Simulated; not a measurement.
# BLu6Bi2, a composed functional: a self-consistent calculation at fixed positions

Program: an electronic-structure code (development build), plane waves with its own PAW datasets. The cell is a known structure type with other elements put in, at an estimated volume. It was generated, and needn't be a real material.

## Input

Lengths are in Å, energies in eV and positions fractional. Keys for the starting density, mixing and convergence are left out.

```yaml
crystal:
  lattice:
    - [8.012517, 0.0, 0.0]
    - [-4.006259, 6.939047, 0.0]
    - [0.0, 0.0, 4.058453]
  atoms:
    - { symbol: B, position: [0.0, 0.0, 0.5] }
    - { symbol: Lu, position: [0.235, 0.0, 0.0] }
    - { symbol: Lu, position: [0.765, 0.765, 0.0] }
    - { symbol: Lu, position: [0.0, 0.235, 0.0] }
    - { symbol: Lu, position: [0.601, 0.0, 0.5] }
    - { symbol: Lu, position: [0.399, 0.399, 0.5] }
    - { symbol: Lu, position: [0.0, 0.601, 0.5] }
    - { symbol: Bi, position: [0.3333, 0.6667, 0.0] }
    - { symbol: Bi, position: [0.6667, 0.3333, 0.0] }
kpoints:
  mp_grid: { grid: [3, 3, 5], shift: [0.0, 0.0, 0.5] }
magnetization:
  spin_polarized: false
scf:
  occupations: { method: fermi_dirac }
  lower_state_search: "off"
hamiltonian:
  pseudopotentials: { kind: paw }
  xc: { exchange: r2scan, correlation: pbesol }
basis:
  ecutwfc: 500
```

## Result

- Free energy: -113545.1459 eV per cell, -12616.1273 eV per atom (its zero depends on the PAW datasets)
- Energy extrapolated to zero smearing: -113544.9962 eV per cell
- Valence electrons: 183
- k-points at the start of the run: 12
- Spin: not polarised

Electrons near each atom are the smooth valence density's integral over a sphere (radii in Å: B 1.15, Lu 1.40, Bi 1.40). The spheres may overlap, only waves up to 11 Å⁻¹ are summed, and the values aren't ionic charges.

| Atom | Electrons |
|---|---|
| B 1 | 2.44 |
| Lu 2 | 22.86 |
| Lu 3 | 22.85 |
| Lu 4 | 22.86 |
| Lu 5 | 22.80 |
| Lu 6 | 22.80 |
| Lu 7 | 22.80 |
| Bi 8 | 13.13 |
| Bi 9 | 13.13 |

Long-wave Fourier components of the smooth valence density, as its integral over the cell times exp(-iG·r), in electrons:

| h k l | d, Å | Re | Im |
|---|---|---|---|
| 0 1 0 | 6.939 | 2.87 | 0.00 |
| 1 0 0 | 6.939 | 2.87 | 0.00 |
| 1 -1 0 | 6.939 | 2.85 | 0.00 |
| 0 0 1 | 4.059 | 18.8 | 0.00 |
| 1 1 0 | 4.006 | -19.1 | 6.66 |
| 1 -2 0 | 4.006 | -19.1 | 6.66 |
| 2 -1 0 | 4.006 | -19.1 | -6.66 |
| 0 1 1 | 3.503 | 22.6 | 0.00 |
| 0 1 -1 | 3.503 | 22.6 | 0.00 |
| 1 0 1 | 3.503 | 22.6 | 0.00 |
| 1 0 -1 | 3.503 | 22.6 | 0.00 |
| 1 -1 1 | 3.503 | 22.5 | 0.00 |
| 1 -1 -1 | 3.503 | 22.5 | 0.00 |
| 0 2 0 | 3.470 | 4.21 | 0.00 |

This state isn't known to be the ground state.
